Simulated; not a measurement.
# PdCl4K2, PBE: a self-consistent calculation at fixed positions

Program: an electronic-structure code (development build), plane waves with its own PAW datasets. The cell is disordered. It was generated, and needn't be a real material.

## Input

Lengths are in Å, energies in eV and positions fractional. Keys for the starting density, mixing and convergence are left out.

```yaml
crystal:
  lattice:
    - [6.172352, -0.260383, 0.58619]
    - [-1.108859, 6.510932, -1.129646]
    - [-0.834183, 0.683581, 5.66173]
  atoms:
    - { symbol: Pd, position: [0.577129, 0.861042, 0.506475] }
    - { symbol: Cl, position: [0.048895, 0.647361, 0.229619] }
    - { symbol: Cl, position: [0.754831, 0.579846, 0.862797] }
    - { symbol: Cl, position: [0.978721, 0.392091, 0.579142] }
    - { symbol: Cl, position: [0.323985, 0.576858, 0.863345] }
    - { symbol: K, position: [0.454297, 0.335779, 0.367305] }
    - { symbol: K, position: [0.881227, 0.079697, 0.025489] }
kpoints:
  mp_grid: { grid: [3, 3, 3], shift: [0.5, 0.0, 0.0] }
magnetization:
  spin_polarized: false
scf:
  occupations: { method: fermi_dirac }
  lower_state_search: "off"
hamiltonian:
  pseudopotentials: { kind: paw }
  xc: pbe
basis:
  ecutwfc: 420
```

## Result

- Free energy: -14367.8790 eV per cell, -2052.5541 eV per atom (its zero depends on the PAW datasets)
- Energy extrapolated to zero smearing: -14367.7740 eV per cell
- Valence electrons: 64
- k-points at the start of the run: 14
- Spin: not polarised

Electrons near each atom are the smooth valence density's integral over a sphere (radii in Å: Pd 1.40, Cl 1.28, K 1.40). The spheres may overlap, only waves up to 11 Å⁻¹ are summed, and the values aren't ionic charges.

| Atom | Electrons |
|---|---|
| Pd 1 | 16.92 |
| Cl 2 | 6.08 |
| Cl 3 | 6.07 |
| Cl 4 | 6.13 |
| Cl 5 | 6.06 |
| K 6 | 7.79 |
| K 7 | 7.78 |

Long-wave Fourier components of the smooth valence density, as its integral over the cell times exp(-iG·r), in electrons:

| h k l | d, Å | Re | Im |
|---|---|---|---|
| 0 1 0 | 6.529 | -6.13 | 9.30 |
| 1 0 0 | 6.040 | -6.66 | 10.0 |
| 0 0 1 | 5.750 | -10.4 | -0.02 |
| 1 -1 0 | 5.028 | -2.79 | 17.1 |
| 0 1 -1 | 4.403 | -1.25 | -0.15 |
| 1 0 -1 | 4.303 | 19.5 | -0.93 |
| 0 1 1 | 4.232 | -7.18 | -7.40 |
| 1 0 1 | 4.038 | 12.9 | -2.32 |
| 1 1 0 | 4.010 | -8.65 | 1.90 |
| 1 -1 -1 | 3.828 | 13.0 | -6.76 |
| 1 -1 1 | 3.744 | -0.68 | -7.30 |
| 1 1 -1 | 3.397 | 8.86 | 6.33 |
| 0 2 0 | 3.265 | 2.03 | 6.34 |
| 1 1 1 | 3.191 | 28.4 | 3.30 |

This state isn't known to be the ground state.
